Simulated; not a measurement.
# Tm4Sb2, r2SCAN: a self-consistent calculation at fixed positions

Program: an electronic-structure code (development build), plane waves with its own PAW datasets. The cell is disordered. It was generated, and needn't be a real material.

## Input

Lengths are in Å, energies in eV and positions fractional. Keys for the starting density, mixing and convergence are left out.

```yaml
crystal:
  lattice:
    - [5.034543, -0.296788, -0.882595]
    - [0.733853, 5.781387, -0.459327]
    - [1.394551, -0.321322, 5.635211]
  atoms:
    - { symbol: Tm, position: [0.265452, 0.992872, 0.334308] }
    - { symbol: Tm, position: [0.771031, 0.923036, 0.692754] }
    - { symbol: Sb, position: [0.486087, 0.295848, 0.003884] }
    - { symbol: Sb, position: [0.796175, 0.777283, 0.184919] }
    - { symbol: Tm, position: [0.995414, 0.417727, 0.810299] }
    - { symbol: Tm, position: [0.514248, 0.475001, 0.482852] }
kpoints:
  mp_grid: { grid: [4, 3, 3], shift: [0.5, 0.0, 0.0] }
magnetization:
  spin_polarized: false
scf:
  occupations: { method: fermi_dirac }
  lower_state_search: standard
hamiltonian:
  pseudopotentials: { kind: paw }
  xc: r2scan
basis:
  ecutwfc: 500
```

## Result

- Free energy: -64687.5315 eV per cell, -10781.2552 eV per atom (its zero depends on the PAW datasets)
- Energy extrapolated to zero smearing: -64686.9596 eV per cell
- Valence electrons: 122
- k-points at the start of the run: 18
- Spin: not polarised

Electrons near each atom are the smooth valence density's integral over a sphere (radii in Å: Tm 1.40, Sb 1.40). The spheres may overlap, only waves up to 11 Å⁻¹ are summed, and the values aren't ionic charges.

| Atom | Electrons |
|---|---|
| Tm 1 | 20.96 |
| Tm 2 | 21.01 |
| Sb 3 | 13.39 |
| Sb 4 | 13.37 |
| Tm 5 | 21.03 |
| Tm 6 | 21.00 |

Long-wave Fourier components of the smooth valence density, as its integral over the cell times exp(-iG·r), in electrons:

| h k l | d, Å | Re | Im |
|---|---|---|---|
| 0 1 0 | 5.794 | -0.90 | -2.51 |
| 0 0 1 | 5.766 | -12.2 | 6.10 |
| 1 0 0 | 5.087 | -7.94 | 12.9 |
| 0 1 -1 | 4.325 | -16.3 | 4.92 |
| 1 1 0 | 4.000 | -12.2 | 6.37 |
| 1 0 1 | 3.977 | -8.05 | 24.4 |
| 0 1 1 | 3.884 | 5.16 | -24.7 |
| 1 0 -1 | 3.671 | 36.9 | -14.9 |
| 1 -1 0 | 3.667 | 23.2 | -10.0 |
| 1 1 -1 | 3.303 | -4.27 | 21.4 |
| 1 -1 1 | 3.287 | -52.0 | -12.3 |
| 1 1 1 | 3.271 | -37.2 | -1.84 |
| 1 -1 -1 | 2.932 | 17.9 | 13.3 |
| 0 2 0 | 2.897 | 31.3 | 39.9 |

This state isn't known to be the ground state.
